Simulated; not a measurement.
# Sn2Lu2Au2, r2SCAN: a self-consistent calculation at fixed positions

Program: an electronic-structure code (development build), plane waves with its own PAW datasets. The cell is a slab in vacuum. It was generated, and needn't be a real material.

## Input

Lengths are in Å, energies in eV and positions fractional. Keys for the starting density, mixing and convergence are left out.

```yaml
crystal:
  lattice:
    - [4.642441, 0.0, 0.0]
    - [2.305544, -4.065019, 0.0]
    - [0.0, 0.0, 22.39356674]
  atoms:
    - { symbol: Sn, position: [0.080335, 0.063443, 0.3795733] }
    - { symbol: Sn, position: [0.397485, 0.42671, 0.54026589] }
    - { symbol: Lu, position: [0.835734, 0.737262, 0.4509782] }
    - { symbol: Lu, position: [0.117387, 0.993325, 0.6204267] }
    - { symbol: Au, position: [0.391081, 0.471325, 0.4094112] }
    - { symbol: Au, position: [0.755308, 0.740547, 0.56390646] }
kpoints:
  mp_grid: { grid: [5, 5, 1], shift: [0.5, 0.0, 0.0] }
magnetization:
  spin_polarized: false
scf:
  occupations: { method: gaussian, width: 0.0105 }
  lower_state_search: "off"
hamiltonian:
  pseudopotentials: { kind: paw }
  xc: r2scan
efield:
  axis: 3
  dipole_correction: true
basis:
  ecutwfc: 500
```

## Result

- Free energy: -67891.5466 eV per cell, -11315.2578 eV per atom (its zero depends on the PAW datasets)
- Energy extrapolated to zero smearing: -67891.5466 eV per cell
- Valence electrons: 116
- k-points at the start of the run: 13
- Spin: not polarised

Electrons near each atom are the smooth valence density's integral over a sphere (radii in Å: Sn 1.40, Lu 1.40, Au 1.40). The spheres may overlap, only waves up to 11 Å⁻¹ are summed, and the values aren't ionic charges.

| Atom | Electrons |
|---|---|
| Sn 1 | 12.36 |
| Sn 2 | 12.41 |
| Lu 3 | 23.20 |
| Lu 4 | 22.73 |
| Au 5 | 18.16 |
| Au 6 | 18.16 |

Long-wave Fourier components of the smooth valence density, as its integral over the cell times exp(-iG·r), in electrons:

| h k l | d, Å | Re | Im |
|---|---|---|---|
| 0 0 1 | 22.394 | -98.3 | 0.64 |
| 0 0 2 | 11.197 | 53.9 | 0.19 |
| 0 0 3 | 7.465 | -4.02 | -2.68 |
| 0 0 4 | 5.598 | -31.1 | 5.60 |
| 0 0 5 | 4.479 | 42.2 | -7.01 |
| 0 1 0 | 4.065 | 3.07 | 24.2 |
| 1 0 0 | 4.038 | 14.7 | -1.72 |
| 1 1 0 | 4.025 | 2.81 | 8.02 |
| 0 1 1 | 4.000 | -1.23 | -10.8 |
| 0 1 -1 | 4.000 | 5.20 | -35.9 |
| 1 0 1 | 3.974 | -8.10 | 2.20 |
| 1 0 -1 | 3.974 | -11.6 | -7.76 |
| 1 1 1 | 3.961 | 12.1 | -9.19 |
| 1 1 -1 | 3.961 | -7.13 | -12.9 |

This state isn't known to be the ground state.
